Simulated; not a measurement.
# Pd2Ta, r2SCAN: a self-consistent calculation at fixed positions

Program: an electronic-structure code (development build), plane waves with its own PAW datasets. The cell matches entry 1523675 of the Crystallography Open Database, at 1.044 times its volume per atom.

## Input

Lengths are in Å, energies in eV and positions fractional. Keys for the starting density, mixing and convergence are left out.

```yaml
crystal:
  lattice:
    - [0.0, 0.0, 3.844117]
    - [2.937352, 0.0, 0.0]
    - [1.468676, 4.25845, -1.922059]
  atoms:
    - { symbol: Pd, position: [0.339, 0.661, 0.678] }
    - { symbol: Pd, position: [0.661, 0.339, 0.322] }
    - { symbol: Ta, position: [0.0, 0.0, 0.0] }
kpoints:
  mp_grid: { grid: [5, 6, 4], shift: [0.0, 0.5, 0.5] }
magnetization:
  spin_polarized: false
scf:
  occupations: { method: fermi_dirac }
  lower_state_search: "off"
hamiltonian:
  pseudopotentials: { kind: paw }
  xc: r2scan
basis:
  ecutwfc: 500
```

## Result

- Free energy: -23917.1933 eV per cell, -7972.3978 eV per atom (its zero depends on the PAW datasets)
- Energy extrapolated to zero smearing: -23917.1699 eV per cell
- Valence electrons: 49
- k-points at the start of the run: 60
- Spin: not polarised

Electrons near each atom are the smooth valence density's integral over a sphere (radii in Å: Pd 1.40, Ta 1.40). The spheres may overlap, only waves up to 11 Å⁻¹ are summed, and the values aren't ionic charges.

| Atom | Electrons |
|---|---|
| Pd 1 | 17.49 |
| Pd 2 | 17.49 |
| Ta 3 | 11.11 |

Long-wave Fourier components of the smooth valence density, as its integral over the cell times exp(-iG·r), in electrons:

| h k l | d, Å | Re | Im |
|---|---|---|---|
| 0 0 1 | 4.258 | -3.56 | 0.00 |
| 1 0 0 | 3.504 | -6.13 | 0.00 |
| 1 0 -1 | 3.504 | -6.13 | 0.00 |
| 0 1 0 | 2.777 | -5.75 | 0.00 |
| 0 1 1 | 2.777 | -5.75 | 0.00 |
| 1 1 0 | 2.334 | 22.7 | 0.00 |
| 1 -1 -1 | 2.334 | 22.7 | 0.00 |
| 1 0 1 | 2.284 | 22.0 | 0.00 |
| 1 0 -2 | 2.284 | 22.0 | 0.00 |
| 0 0 2 | 2.129 | -6.14 | 0.00 |
| 1 1 1 | 2.047 | -3.09 | 0.00 |
| 1 1 -1 | 2.047 | -3.09 | 0.00 |
| 1 -1 0 | 2.047 | -3.09 | 0.00 |
| 1 -1 -2 | 2.047 | -3.09 | 0.00 |

This state isn't known to be the ground state.
